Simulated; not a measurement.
# Tm2Mg2, r2SCAN: a self-consistent calculation at fixed positions

Program: an electronic-structure code (development build), plane waves with its own PAW datasets. The cell matches entry 1523863 of the Crystallography Open Database, at 1.046 times its volume per atom.

## Input

Lengths are in Å, energies in eV and positions fractional. Keys for the starting density, mixing and convergence are left out.

```yaml
crystal:
  lattice:
    - [3.79995578, 3.79995578, 0.0]
    - [3.79995578, -3.79995578, 0.0]
    - [0.0, 0.0, 3.79995578]
  atoms:
    - { symbol: Tm, position: [0.0, 0.5, 0.5] }
    - { symbol: Tm, position: [0.5, 0.0, 0.5] }
    - { symbol: Mg, position: [0.0, 0.0, 0.0] }
    - { symbol: Mg, position: [0.5, 0.5, 0.0] }
kpoints:
  mp_grid: { grid: [4, 4, 5], shift: [0.0, 0.0, 0.5] }
magnetization:
  spin_polarized: true
scf:
  occupations: { method: fermi_dirac }
hamiltonian:
  pseudopotentials: { kind: paw }
  xc: r2scan
basis:
  ecutwfc: 500
```

## Result

- Free energy: -29699.0040 eV per cell, -7424.7510 eV per atom (its zero depends on the PAW datasets)
- Energy extrapolated to zero smearing: -29698.8837 eV per cell
- Valence electrons: 66
- k-points at the start of the run: 42 (the crystal's symmetry wasn't imposed)
- Spin: collinear
- Total spin moment of the cell: about 3.3 μB

Electrons near each atom are the smooth valence density's integral over a sphere (radii in Å: Tm 1.40, Mg 1.40). The spheres may overlap, only waves up to 11 Å⁻¹ are summed, and the values aren't ionic charges. The spin moments are the program's own, from other spheres that don't overlap.

| Atom | Electrons | Spin moment, μB |
|---|---|---|
| Tm 1 | 20.73 | 1.57 |
| Tm 2 | 20.73 | 1.57 |
| Mg 3 | 8.96 | 0.01 |
| Mg 4 | 8.96 | 0.01 |

Long-wave Fourier components of the smooth valence density, as its integral over the cell times exp(-iG·r), in electrons:

| h k l | d, Å | Re | Im |
|---|---|---|---|
| 0 0 1 | 3.800 | -19.5 | 0.00 |
| 1 1 0 | 3.800 | -19.5 | 0.00 |
| 1 -1 0 | 3.800 | -19.5 | 0.00 |
| 2 0 0 | 2.687 | 42.7 | 0.00 |
| 0 2 0 | 2.687 | 42.7 | 0.00 |
| 1 1 1 | 2.687 | 42.7 | 0.00 |
| 1 1 -1 | 2.687 | 42.7 | 0.00 |
| 1 -1 1 | 2.687 | 42.7 | 0.00 |
| 1 -1 -1 | 2.687 | 42.7 | 0.00 |
| 2 0 1 | 2.194 | -13.4 | 0.00 |
| 2 0 -1 | 2.194 | -13.4 | 0.00 |
| 0 2 1 | 2.194 | -13.4 | 0.00 |
| 0 2 -1 | 2.194 | -13.4 | 0.00 |
| 0 0 2 | 1.900 | 33.3 | 0.00 |

This state isn't known to be the ground state. An open f shell has many self-consistent states, and a run often ends in a higher one.
